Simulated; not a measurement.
# Sb2Pd6, r2SCAN: a self-consistent calculation at fixed positions

Program: an electronic-structure code (development build), plane waves with its own PAW datasets. The cell is a known structure type with other elements put in, at an estimated volume. It was generated, and needn't be a real material.

## Input

Lengths are in Å, energies in eV and positions fractional. Keys for the starting density, mixing and convergence are left out.

```yaml
crystal:
  lattice:
    - [2.34599926, 4.06338682, 0.0]
    - [-2.34599926, 4.06338682, 0.0]
    - [0.0, 0.0, 8.35297746]
  atoms:
    - { symbol: Sb, position: [0.3333, 0.3334, 0.25] }
    - { symbol: Sb, position: [0.6666, 0.6667, 0.75] }
    - { symbol: Pd, position: [0.0, 0.0, 0.25] }
    - { symbol: Pd, position: [0.0, 0.0, 0.75] }
    - { symbol: Pd, position: [0.3333, 0.3334, 0.597] }
    - { symbol: Pd, position: [0.6666, 0.6667, 0.097] }
    - { symbol: Pd, position: [0.3333, 0.3334, 0.903] }
    - { symbol: Pd, position: [0.6667, 0.6667, 0.403] }
kpoints:
  mp_grid: { grid: [5, 5, 2], shift: [0.0, 0.0, 0.5] }
magnetization:
  spin_polarized: false
scf:
  occupations: { method: fermi_dirac }
  lower_state_search: "off"
hamiltonian:
  pseudopotentials: { kind: paw }
  xc: r2scan
basis:
  ecutwfc: 500
```

## Result

- Free energy: -54914.1286 eV per cell, -6864.2661 eV per atom (its zero depends on the PAW datasets)
- Energy extrapolated to zero smearing: -54914.0739 eV per cell
- Valence electrons: 138
- k-points at the start of the run: 25
- Spin: not polarised

Electrons near each atom are the smooth valence density's integral over a sphere (radii in Å: Sb 1.40, Pd 1.40). The spheres may overlap, only waves up to 11 Å⁻¹ are summed, and the values aren't ionic charges.

| Atom | Electrons |
|---|---|
| Sb 1 | 13.07 |
| Sb 2 | 13.07 |
| Pd 3 | 17.24 |
| Pd 4 | 17.24 |
| Pd 5 | 17.18 |
| Pd 6 | 17.18 |
| Pd 7 | 17.18 |
| Pd 8 | 17.18 |

Long-wave Fourier components of the smooth valence density, as its integral over the cell times exp(-iG·r), in electrons:

| h k l | d, Å | Re | Im |
|---|---|---|---|
| 0 0 2 | 4.176 | -30.8 | 0.00 |
| 0 1 0 | 4.063 | -10.8 | 0.01 |
| 1 0 0 | 4.063 | -10.8 | -0.01 |
| 1 1 0 | 4.063 | -10.8 | 0.00 |
| 0 1 1 | 3.654 | 8.79 | 0.00 |
| 0 1 -1 | 3.654 | -8.79 | 0.00 |
| 1 0 1 | 3.654 | 8.78 | 0.00 |
| 1 0 -1 | 3.654 | -8.80 | 0.00 |
| 1 1 1 | 3.654 | -8.78 | 0.00 |
| 1 1 -1 | 3.654 | 8.80 | -0.01 |
| 0 1 2 | 2.912 | -21.9 | 0.00 |
| 0 1 -2 | 2.912 | -21.9 | 0.00 |
| 1 0 2 | 2.912 | -22.0 | 0.01 |
| 1 0 -2 | 2.912 | -21.9 | 0.00 |

This state isn't known to be the ground state.
